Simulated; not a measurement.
# Sc2C, BLYP: a self-consistent calculation at fixed positions

Program: an electronic-structure code (development build), plane waves with its own PAW datasets. The cell is a known structure type with other elements put in, at an estimated volume. It was generated, and needn't be a real material.

## Input

Lengths are in Å, energies in eV and positions fractional. Keys for the starting density, mixing and convergence are left out.

```yaml
crystal:
  lattice:
    - [0.0, 2.739037, 2.739037]
    - [2.739037, 0.0, 2.739037]
    - [2.739037, 2.739037, 0.0]
  atoms:
    - { symbol: Sc, position: [0.25, 0.25, 0.25] }
    - { symbol: Sc, position: [0.75, 0.75, 0.75] }
    - { symbol: C, position: [0.0, 0.0, 0.0] }
kpoints:
  mp_grid: { grid: [6, 6, 6], shift: [0.0, 0.0, 0.0] }
magnetization:
  spin_polarized: false
scf:
  occupations: { method: fermi_dirac }
  lower_state_search: "off"
hamiltonian:
  pseudopotentials: { kind: paw }
  xc: blyp
basis:
  ecutwfc: 420
```

## Result

- Free energy: -4535.9063 eV per cell, -1511.9688 eV per atom (its zero depends on the PAW datasets)
- Energy extrapolated to zero smearing: -4535.8686 eV per cell
- Valence electrons: 26
- k-points at the start of the run: 16
- Spin: not polarised

Electrons near each atom are the smooth valence density's integral over a sphere (radii in Å: Sc 1.40, C 1.06). The spheres may overlap, only waves up to 11 Å⁻¹ are summed, and the values aren't ionic charges.

| Atom | Electrons |
|---|---|
| Sc 1 | 10.01 |
| Sc 2 | 10.01 |
| C 3 | 3.83 |

Long-wave Fourier components of the smooth valence density, as its integral over the cell times exp(-iG·r), in electrons:

| h k l | d, Å | Re | Im |
|---|---|---|---|
| 0 0 1 | 3.163 | 2.62 | 0.00 |
| 0 1 0 | 3.163 | 2.62 | 0.00 |
| 1 0 0 | 3.163 | 2.62 | 0.00 |
| 1 1 1 | 3.163 | 2.62 | 0.00 |
| 0 1 1 | 2.739 | -9.51 | 0.00 |
| 1 0 1 | 2.739 | -9.51 | 0.00 |
| 1 1 0 | 2.739 | -9.51 | 0.00 |
| 0 1 -1 | 1.937 | 8.96 | 0.00 |
| 1 0 -1 | 1.937 | 8.96 | 0.00 |
| 1 1 2 | 1.937 | 8.96 | 0.00 |
| 1 2 1 | 1.937 | 8.96 | 0.00 |
| 1 -1 0 | 1.937 | 8.96 | 0.00 |
| 2 1 1 | 1.937 | 8.96 | 0.00 |
| 1 2 2 | 1.652 | 0.58 | 0.00 |

This state isn't known to be the ground state.
